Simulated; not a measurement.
# Cu4Si2O8, a composed functional: a self-consistent calculation at fixed positions

Program: an electronic-structure code (development build), plane waves with its own PAW datasets. The cell is a known structure type with other elements put in, at an estimated volume. It was generated, and needn't be a real material.

## Input

Lengths are in Å, energies in eV and positions fractional. Keys for the starting density, mixing and convergence are left out.

```yaml
crystal:
  lattice:
    - [-2.84274927, 0.0, 4.77973806]
    - [2.84274927, 0.0, 4.77973806]
    - [2.84274927, 5.56785794, 0.0]
  atoms:
    - { symbol: Cu, position: [0.48166, 0.48166, 0.25] }
    - { symbol: Cu, position: [0.76834, 0.76834, 0.25] }
    - { symbol: Cu, position: [0.51834, 0.51834, 0.75] }
    - { symbol: Cu, position: [0.23166, 0.23166, 0.75] }
    - { symbol: Si, position: [0.125, 0.125, 0.25] }
    - { symbol: Si, position: [0.875, 0.875, 0.75] }
    - { symbol: O, position: [0.32268, 0.13702, 0.09838] }
    - { symbol: O, position: [0.13702, 0.32268, 0.40162] }
    - { symbol: O, position: [0.2646, 0.7757, 0.40162] }
    - { symbol: O, position: [0.7757, 0.2646, 0.09838] }
    - { symbol: O, position: [0.67732, 0.86298, 0.90162] }
    - { symbol: O, position: [0.86298, 0.67732, 0.59838] }
    - { symbol: O, position: [0.7354, 0.2243, 0.59838] }
    - { symbol: O, position: [0.2243, 0.7354, 0.90162] }
kpoints:
  mp_grid: { grid: [4, 4, 3], shift: [0.5, 0.5, 0.5] }
magnetization:
  spin_polarized: false
scf:
  occupations: { method: fermi_dirac }
  lower_state_search: "off"
hamiltonian:
  pseudopotentials: { kind: paw }
  xc: { exchange: b88, correlation: pbe }
basis:
  ecutwfc: 420
```

## Result

- Free energy: -32360.2487 eV per cell, -2311.4463 eV per atom (its zero depends on the PAW datasets)
- Energy extrapolated to zero smearing: -32360.0915 eV per cell
- Valence electrons: 132
- k-points at the start of the run: 16
- Spin: not polarised

Electrons near each atom are the smooth valence density's integral over a sphere (radii in Å: Cu 1.40, Si 1.40, O 0.95). The spheres may overlap, only waves up to 11 Å⁻¹ are summed, and the values aren't ionic charges.

| Atom | Electrons |
|---|---|
| Cu 1 | 18.54 |
| Cu 2 | 18.54 |
| Cu 3 | 18.54 |
| Cu 4 | 18.54 |
| Si 5 | 7.37 |
| Si 6 | 7.37 |
| O 7 | 5.80 |
| O 8 | 5.80 |
| O 9 | 5.80 |
| O 10 | 5.80 |
| O 11 | 5.80 |
| O 12 | 5.80 |
| O 13 | 5.80 |
| O 14 | 5.80 |

Long-wave Fourier components of the smooth valence density, as its integral over the cell times exp(-iG·r), in electrons:

| h k l | d, Å | Re | Im |
|---|---|---|---|
| 0 1 0 | 4.475 | -23.2 | 0.00 |
| 0 1 1 | 4.475 | 23.2 | 0.00 |
| 1 0 0 | 4.475 | -23.2 | 0.00 |
| 1 0 -1 | 4.475 | -23.2 | 0.00 |
| 1 1 1 | 3.627 | 5.46 | 0.00 |
| 1 1 -1 | 3.627 | -5.46 | 0.00 |
| 0 1 2 | 2.956 | 9.23 | 0.00 |
| 0 1 -1 | 2.956 | -9.22 | 0.00 |
| 1 0 1 | 2.956 | 9.22 | 0.00 |
| 1 0 -2 | 2.956 | 9.23 | 0.00 |
| 0 0 2 | 2.784 | -46.3 | 0.00 |
| 1 2 0 | 2.697 | -40.6 | 0.00 |
| 1 2 1 | 2.697 | -40.6 | 0.00 |
| 2 1 0 | 2.697 | -40.6 | 0.00 |

This state isn't known to be the ground state.
